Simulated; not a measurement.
# Ag4Y2, PBE0: a self-consistent calculation at fixed positions

Program: an electronic-structure code (development build), plane waves with its own PAW datasets. The cell is a known structure type with other elements put in, at an estimated volume. It was generated, and needn't be a real material.

## Input

Lengths are in Å, energies in eV and positions fractional. Keys for the starting density, mixing and convergence are left out.

```yaml
crystal:
  lattice:
    - [-2.336083, 3.736756, 3.96017]
    - [4.672166, 0.0, 0.0]
    - [2.336083, 3.736756, -3.96017]
  atoms:
    - { symbol: Ag, position: [0.214, 0.162, 0.89] }
    - { symbol: Ag, position: [0.61, 0.162, 0.286] }
    - { symbol: Ag, position: [0.786, 0.838, 0.11] }
    - { symbol: Ag, position: [0.39, 0.838, 0.714] }
    - { symbol: "Y", position: [0.796, 0.546, 0.704] }
    - { symbol: "Y", position: [0.204, 0.454, 0.296] }
kpoints:
  mp_grid: { grid: [2, 3, 2], shift: [0, 0, 0] }
magnetization:
  spin_polarized: false
scf:
  occupations: { method: fermi_dirac, width: 0.0184 }
hamiltonian:
  pseudopotentials: { kind: paw }
  xc: pbe0
basis:
  ecutwfc: 420
```

## Result

The hybrid ran on the mesh above. Its free energy and density were then corrected to a 4×5×4 mesh, by adding the change that a PBE run showed between the two meshes.

- Free energy: -38075.8705 eV per cell, -6345.9784 eV per atom (its zero depends on the PAW datasets)
- Valence electrons: 98
- k-points at the start of the run: 6
- Spin: not polarised

Electrons near each atom are the smooth valence density's integral over a sphere (radii in Å: Ag 1.40, Y 1.40). The spheres may overlap, only waves up to 11 Å⁻¹ are summed, and the values aren't ionic charges.

| Atom | Electrons |
|---|---|
| Ag 1 | 18.18 |
| Ag 2 | 18.18 |
| Ag 3 | 18.18 |
| Ag 4 | 18.18 |
| Y 5 | 8.65 |
| Y 6 | 8.65 |

Long-wave Fourier components of the smooth valence density, as the integral over the cell of the density times exp(-iG·r), in electrons:

| h k l | d, Å | Re | Im |
|---|---|---|---|
| 0 0 1 | 5.436 | 13.4 | 0.00 |
| 1 0 0 | 5.436 | -13.4 | 0.00 |
| 0 1 0 | 4.024 | 18.5 | 0.00 |
| 1 -1 -1 | 4.024 | 18.5 | 0.00 |
| 1 0 -1 | 3.960 | -15.4 | 0.00 |
| 1 0 1 | 3.737 | 33.3 | 0.00 |
| 0 1 -1 | 2.801 | 18.9 | 0.00 |
| 1 1 0 | 2.801 | -18.9 | 0.00 |
| 1 -1 -2 | 2.801 | 18.9 | 0.00 |
| 2 -1 -1 | 2.801 | -18.9 | 0.00 |
| 0 1 2 | 2.738 | 28.5 | 0.00 |
| 1 1 1 | 2.738 | 28.5 | 0.00 |
| 1 -1 1 | 2.738 | 28.5 | 0.00 |
| 2 -1 0 | 2.738 | 28.5 | 0.00 |

This state isn't known to be the ground state.
